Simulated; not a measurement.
# NbRh3, PBEsol: a self-consistent calculation at fixed positions

Program: an electronic-structure code (development build), plane waves with its own PAW datasets. The cell is a known structure type with other elements put in, at an estimated volume. It was generated, and needn't be a real material.

## Input

Lengths are in Å, energies in eV and positions fractional. Keys for the starting density, mixing and convergence are left out.

```yaml
crystal:
  lattice:
    - [3.894186, 0.0, 0.0]
    - [0.0, 3.894186, 0.0]
    - [0.0, 0.0, 3.894186]
  atoms:
    - { symbol: Nb, position: [0.0, 0.0, 0.0] }
    - { symbol: Rh, position: [0.0, 0.5, 0.5] }
    - { symbol: Rh, position: [0.5, 0.0, 0.5] }
    - { symbol: Rh, position: [0.5, 0.5, 0.0] }
kpoints:
  mp_grid: { grid: [5, 5, 5], shift: [0.5, 0.5, 0.5] }
magnetization:
  spin_polarized: false
scf:
  occupations: { method: gaussian, width: 0.0564 }
  lower_state_search: "off"
hamiltonian:
  pseudopotentials: { kind: paw }
  xc: pbesol
basis:
  ecutwfc: 420
```

## Result

- Free energy: -23513.7907 eV per cell, -5878.4477 eV per atom (its zero depends on the PAW datasets)
- Energy extrapolated to zero smearing: -23513.7888 eV per cell
- Valence electrons: 64
- k-points at the start of the run: 10
- Spin: not polarised

Electrons near each atom are the smooth valence density's integral over a sphere (radii in Å: Nb 1.40, Rh 1.40). The spheres may overlap, only waves up to 11 Å⁻¹ are summed, and the values aren't ionic charges.

| Atom | Electrons |
|---|---|
| Nb 1 | 11.41 |
| Rh 2 | 16.43 |
| Rh 3 | 16.43 |
| Rh 4 | 16.43 |

Long-wave Fourier components of the smooth valence density, as its integral over the cell times exp(-iG·r), in electrons:

| h k l | d, Å | Re | Im |
|---|---|---|---|
| 0 0 1 | 3.894 | -4.20 | 0.00 |
| 0 1 0 | 3.894 | -4.20 | 0.00 |
| 1 0 0 | 3.894 | -4.20 | 0.00 |
| 0 1 1 | 2.754 | -3.80 | 0.00 |
| 0 1 -1 | 2.754 | -3.80 | 0.00 |
| 1 0 1 | 2.754 | -3.80 | 0.00 |
| 1 0 -1 | 2.754 | -3.80 | 0.00 |
| 1 1 0 | 2.754 | -3.80 | 0.00 |
| 1 -1 0 | 2.754 | -3.80 | 0.00 |
| 1 1 1 | 2.248 | 27.9 | 0.00 |
| 1 1 -1 | 2.248 | 27.9 | 0.00 |
| 1 -1 1 | 2.248 | 27.9 | 0.00 |
| 1 -1 -1 | 2.248 | 27.9 | 0.00 |
| 0 0 2 | 1.947 | 22.5 | 0.00 |

This state isn't known to be the ground state.
